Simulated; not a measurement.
# C2N2H2, r2SCAN: a self-consistent calculation at fixed positions

Program: an electronic-structure code (development build), plane waves with its own PAW datasets. The system is an isolated atom, molecule or cluster in a periodic box.

## Input

Lengths are in Å, energies in eV and positions fractional. Keys for the starting density, mixing and convergence are left out.

```yaml
crystal:
  lattice:
    - [11.705223, 0.0, 0.0]
    - [0.0, 9.621378, 0.0]
    - [0.0, 0.0, 9.692969]
  atoms:
    - { symbol: C, position: [0.39151613, 0.552694288, 0.472196918], spin: 1.0 }
    - { symbol: "N", position: [0.500566427, 0.593708368, 0.497647369] }
    - { symbol: "N", position: [0.560065717, 0.548930436, 0.616300282] }
    - { symbol: C, position: [0.63325248, 0.445636675, 0.601329934], spin: 1.0 }
    - { symbol: H, position: [0.348417414, 0.59553106, 0.383699718] }
    - { symbol: H, position: [0.651582586, 0.40446894, 0.499039223] }
kpoints:
  mp_grid: { grid: [1, 1, 1], shift: [0.0, 0.0, 0.0] }
magnetization:
  spin_polarized: true
scf:
  occupations: { method: fermi_dirac, width: 0.0135 }
hamiltonian:
  pseudopotentials: { kind: paw }
  xc: r2scan
basis:
  ecutwfc: 500
```

## Result

- Free energy: -1297.6457 eV per cell, -216.2743 eV per atom (its zero depends on the PAW datasets)
- Energy extrapolated to zero smearing: -1297.6457 eV per cell
- Valence electrons: 20
- k-points at the start of the run: 1
- Spin: collinear
- Total spin moment of the cell: about 0.0 μB

Electrons near each atom are the smooth valence density's integral over a sphere (radii in Å: C 1.06, N 1.02, H 0.66). The spheres may overlap, only waves up to 11 Å⁻¹ are summed, and the values aren't ionic charges. The spin moments are the program's own, from other spheres that don't overlap.

| Atom | Electrons | Spin moment, μB |
|---|---|---|
| C 1 | 4.13 | 0.17 |
| N 2 | 5.23 | -0.03 |
| N 3 | 5.32 | 0.01 |
| C 4 | 4.23 | -0.16 |
| H 5 | 0.86 | 0.03 |
| H 6 | 0.85 | -0.04 |

Long-wave Fourier components of the smooth valence density, as its integral over the cell times exp(-iG·r), in electrons:

| h k l | d, Å | Re | Im |
|---|---|---|---|
| 1 0 0 | 11.705 | -16.1 | 2.28 |
| 0 0 1 | 9.693 | -16.7 | 4.25 |
| 0 1 0 | 9.621 | -17.2 | 4.14 |
| 1 0 1 | 7.466 | 9.90 | -4.87 |
| 1 0 -1 | 7.466 | 17.1 | 2.14 |
| 1 1 0 | 7.433 | 15.7 | -6.11 |
| 1 -1 0 | 7.433 | 12.0 | 2.04 |
| 0 1 1 | 6.829 | 14.6 | -7.58 |
| 0 1 -1 | 6.829 | 14.0 | 0.19 |
| 1 1 1 | 5.898 | -9.95 | 7.88 |
| 1 1 -1 | 5.898 | -16.4 | 1.79 |
| 1 -1 1 | 5.898 | -6.75 | 0.96 |
| 1 -1 -1 | 5.898 | -13.1 | -5.79 |
| 2 0 0 | 5.853 | 7.62 | -3.18 |

This state isn't known to be the ground state.
